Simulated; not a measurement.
# Mn2O2, r2SCAN: a self-consistent calculation at fixed positions

Program: an electronic-structure code (development build), plane waves with its own PAW datasets. The cell is a known structure type with other elements put in, at an estimated volume. It was generated, and needn't be a real material.

## Input

Lengths are in Å, energies in eV and positions fractional. Keys for the starting density, mixing and convergence are left out.

```yaml
crystal:
  lattice:
    - [4.44451829, 2.22225914, 2.22225914]
    - [2.22225914, 4.44451829, 2.22225914]
    - [2.22225914, 2.22225914, 4.44451829]
  atoms:
    - { symbol: Mn, position: [0.0, 0.0, 0.0], spin: 5.0 }
    - { symbol: Mn, position: [0.5, 0.5, 0.5], spin: -5.0 }
    - { symbol: O, position: [0.25, 0.25, 0.25] }
    - { symbol: O, position: [0.75, 0.75, 0.75] }
kpoints:
  mp_grid: { grid: [7, 7, 7], shift: [0.5, 0.5, 0.5] }
magnetization:
  spin_polarized: true
scf:
  occupations: { method: fermi_dirac, width: 0.0597 }
hamiltonian:
  pseudopotentials: { kind: paw }
  xc: r2scan
basis:
  ecutwfc: 500
```

## Result

- Free energy: -8947.4416 eV per cell, -2236.8604 eV per atom (its zero depends on the PAW datasets)
- Energy extrapolated to zero smearing: -8947.4416 eV per cell
- Valence electrons: 42
- k-points at the start of the run: 44
- Spin: collinear
- Total spin moment of the cell: about 0.0 μB

Electrons near each atom are the smooth valence density's integral over a sphere (radii in Å: Mn 1.40, O 0.95). The spheres may overlap, only waves up to 11 Å⁻¹ are summed, and the values aren't ionic charges. The spin moments are the program's own, from other spheres that don't overlap.

| Atom | Electrons | Spin moment, μB |
|---|---|---|
| Mn 1 | 14.17 | 4.20 |
| Mn 2 | 14.17 | -4.20 |
| O 3 | 5.72 | 0.00 |
| O 4 | 5.72 | 0.00 |

Long-wave Fourier components of the smooth valence density, as its integral over the cell times exp(-iG·r), in electrons:

| h k l | d, Å | Re | Im |
|---|---|---|---|
| 1 0 1 | 2.566 | 10.7 | 0.00 |
| 0 1 1 | 2.566 | 10.7 | 0.00 |
| 1 1 0 | 2.566 | 10.7 | 0.00 |
| 2 2 2 | 2.566 | 10.7 | 0.00 |
| 1 1 2 | 2.222 | 23.8 | 0.00 |
| 2 1 1 | 2.222 | 23.8 | 0.00 |
| 1 2 1 | 2.222 | 23.8 | 0.00 |
| 0 1 -1 | 1.571 | 15.3 | 0.00 |
| 1 -1 0 | 1.571 | 15.3 | 0.00 |
| 1 0 -1 | 1.571 | 15.3 | 0.00 |
| 3 2 3 | 1.571 | 15.3 | 0.00 |
| 3 3 2 | 1.571 | 15.3 | 0.00 |
| 2 3 3 | 1.571 | 15.3 | 0.00 |
| 0 0 2 | 1.340 | 6.15 | 0.00 |

This state isn't known to be the ground state.
